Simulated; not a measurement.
# O4As4In4, r2SCAN: a self-consistent calculation at fixed positions

Program: an electronic-structure code (development build), plane waves with its own PAW datasets. The cell is a known structure type with other elements put in, then strained and with its atoms displaced. It was generated, and needn't be a real material.

## Input

Lengths are in Å, energies in eV and positions fractional. Keys for the starting density, mixing and convergence are left out.

```yaml
crystal:
  lattice:
    - [-4.520292, -0.012775, 3.95382]
    - [4.535906, -0.087091, 3.972356]
    - [-0.037489, 5.595562, 3.890831]
  atoms:
    - { symbol: O, position: [0.753098, 0.986069, 0.493534] }
    - { symbol: O, position: [0.994439, 0.29487, 0.955933] }
    - { symbol: O, position: [0.249299, 0.996278, 0.496961] }
    - { symbol: O, position: [0.000171, 0.747108, 0.012976] }
    - { symbol: As, position: [0.467476, 0.472274, 0.027652] }
    - { symbol: As, position: [0.966578, 0.487293, 0.504258] }
    - { symbol: As, position: [0.493645, 0.49323, 0.525786] }
    - { symbol: As, position: [0.478894, 0.989091, 0.992648] }
    - { symbol: In, position: [0.645662, 0.374657, 0.220119] }
    - { symbol: In, position: [0.097108, 0.915931, 0.240322] }
    - { symbol: In, position: [0.305426, 0.709047, 0.73981] }
    - { symbol: In, position: [0.944062, 0.093254, 0.753417] }
kpoints:
  mp_grid: { grid: [4, 4, 3], shift: [0.0, 0.0, 0.0] }
magnetization:
  spin_polarized: false
scf:
  occupations: { method: fermi_dirac }
  lower_state_search: "off"
hamiltonian:
  pseudopotentials: { kind: paw }
  xc: r2scan
basis:
  ecutwfc: 500
```

## Result

- Free energy: -44165.8895 eV per cell, -3680.4908 eV per atom (its zero depends on the PAW datasets)
- Energy extrapolated to zero smearing: -44165.7971 eV per cell
- Valence electrons: 136
- k-points at the start of the run: 26
- Spin: not polarised

Electrons near each atom are the smooth valence density's integral over a sphere (radii in Å: O 0.95, As 1.40, In 1.40). The spheres may overlap, only waves up to 11 Å⁻¹ are summed, and the values aren't ionic charges.

| Atom | Electrons |
|---|---|
| O 1 | 5.47 |
| O 2 | 5.55 |
| O 3 | 5.62 |
| O 4 | 5.62 |
| As 5 | 14.62 |
| As 6 | 14.14 |
| As 7 | 14.14 |
| As 8 | 14.31 |
| In 9 | 12.03 |
| In 10 | 11.78 |
| In 11 | 11.62 |
| In 12 | 11.58 |

Long-wave Fourier components of the smooth valence density, as its integral over the cell times exp(-iG·r), in electrons:

| h k l | d, Å | Re | Im |
|---|---|---|---|
| 0 0 1 | 5.644 | 1.99 | 1.72 |
| 0 1 0 | 5.346 | -8.43 | 0.06 |
| 1 0 0 | 5.284 | -6.09 | -5.91 |
| 1 0 1 | 5.247 | -6.60 | 0.45 |
| 0 1 1 | 5.216 | 7.96 | 2.09 |
| 1 -1 0 | 4.528 | -0.59 | -7.42 |
| 1 1 1 | 3.962 | 3.47 | 3.19 |
| 1 -1 1 | 3.560 | -30.9 | -7.34 |
| 1 -1 -1 | 3.504 | 27.5 | 4.27 |
| 1 1 0 | 3.282 | 30.4 | -4.49 |
| 0 1 -1 | 3.227 | 13.2 | -4.32 |
| 1 1 2 | 3.205 | -29.0 | -7.99 |
| 1 0 -1 | 3.192 | -17.4 | -7.45 |
| 1 0 2 | 3.168 | -17.6 | 10.5 |

This state isn't known to be the ground state.
